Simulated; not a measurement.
# Ag2Cu2O4, LDA with spin-orbit coupling: a self-consistent calculation at fixed positions

Program: an electronic-structure code (development build), plane waves with its own PAW datasets. The cell is a known structure type with other elements put in, at an estimated volume. It was generated, and needn't be a real material.

## Input

Lengths are in Å, energies in eV and positions fractional. Keys for the starting density, mixing and convergence are left out.

```yaml
crystal:
  lattice:
    - [2.816076, 0.0, 0.0]
    - [-1.408038, 2.438796, 0.0]
    - [0.0, 0.0, 11.064757]
  atoms:
    - { symbol: Ag, position: [0.3333, 0.6667, 0.25] }
    - { symbol: Ag, position: [0.6666, 0.3333, 0.75] }
    - { symbol: Cu, position: [0.0, 0.0, 0.0], spin: 1, spin_axis: [1.0, 0.0, 0.0] }
    - { symbol: Cu, position: [0.0, 0.0, 0.5], spin: 1, spin_axis: [1.0, 0.0, 0.0] }
    - { symbol: O, position: [0.3333, 0.6667, 0.0765] }
    - { symbol: O, position: [0.6666, 0.3333, 0.5765] }
    - { symbol: O, position: [0.3333, 0.6667, 0.4235] }
    - { symbol: O, position: [0.6667, 0.3334, 0.9235] }
kpoints:
  mp_grid: { grid: [7, 7, 2], shift: [0.0, 0.0, 0.0] }
magnetization:
  noncollinear: true
  spin_orbit: true
scf:
  occupations: { method: methfessel_paxton, width: 0.0281 }
hamiltonian:
  pseudopotentials: { kind: paw_fr }
  xc: lda
basis:
  ecutwfc: 420
```

## Result

- Free energy: -30244.6900 eV per cell, -3780.5862 eV per atom (its zero depends on the PAW datasets)
- Energy extrapolated to zero smearing: -30244.6897 eV per cell
- Valence electrons: 100
- k-points at the start of the run: 98
- Spin: spinor wavefunctions
- Total spin moment of the cell: about (0.5, 0.0, 0.0) μB

Electrons near each atom are the smooth valence density's integral over a sphere (radii in Å: Ag 1.40, Cu 1.40, O 0.95). The spheres may overlap, only waves up to 11 Å⁻¹ are summed, and the values aren't ionic charges. The spin moments are the program's own, under a smooth weight round each atom that overlaps its neighbours', so an atom can show some of a neighbour's spin and they needn't add up to the total.

| Atom | Electrons | Spin moment (x, y, z), μB |
|---|---|---|
| Ag 1 | 18.71 | 0.01, 0.00, 0.00 |
| Ag 2 | 18.71 | 0.01, 0.00, 0.00 |
| Cu 3 | 20.95 | 0.14, 0.00, 0.00 |
| Cu 4 | 20.95 | 0.14, 0.00, 0.00 |
| O 5 | 5.83 | 0.07, 0.00, 0.00 |
| O 6 | 5.83 | 0.07, 0.00, 0.00 |
| O 7 | 5.83 | 0.07, 0.00, 0.00 |
| O 8 | 5.83 | 0.07, 0.00, 0.00 |

Long-wave Fourier components of the smooth valence density, as the integral over the cell of the density times exp(-iG·r), in electrons:

| h k l | d, Å | Re | Im |
|---|---|---|---|
| 0 0 2 | 5.532 | 13.9 | 0.00 |
| 0 0 4 | 2.766 | 45.8 | 0.00 |
| 0 1 0 | 2.439 | 7.97 | 0.00 |
| 1 0 0 | 2.439 | 7.97 | 0.00 |
| 1 -1 0 | 2.439 | 7.96 | -0.01 |
| 0 1 1 | 2.382 | 23.6 | 0.00 |
| 0 1 -1 | 2.382 | -23.6 | 0.00 |
| 1 0 1 | 2.382 | -23.6 | -0.01 |
| 1 0 -1 | 2.382 | 23.6 | 0.01 |
| 1 -1 1 | 2.382 | 23.6 | 0.01 |
| 1 -1 -1 | 2.382 | -23.6 | -0.01 |
| 0 1 2 | 2.232 | 30.1 | 0.00 |
| 0 1 -2 | 2.232 | 30.1 | 0.00 |
| 1 0 2 | 2.232 | 30.1 | 0.00 |

This state isn't known to be the ground state.
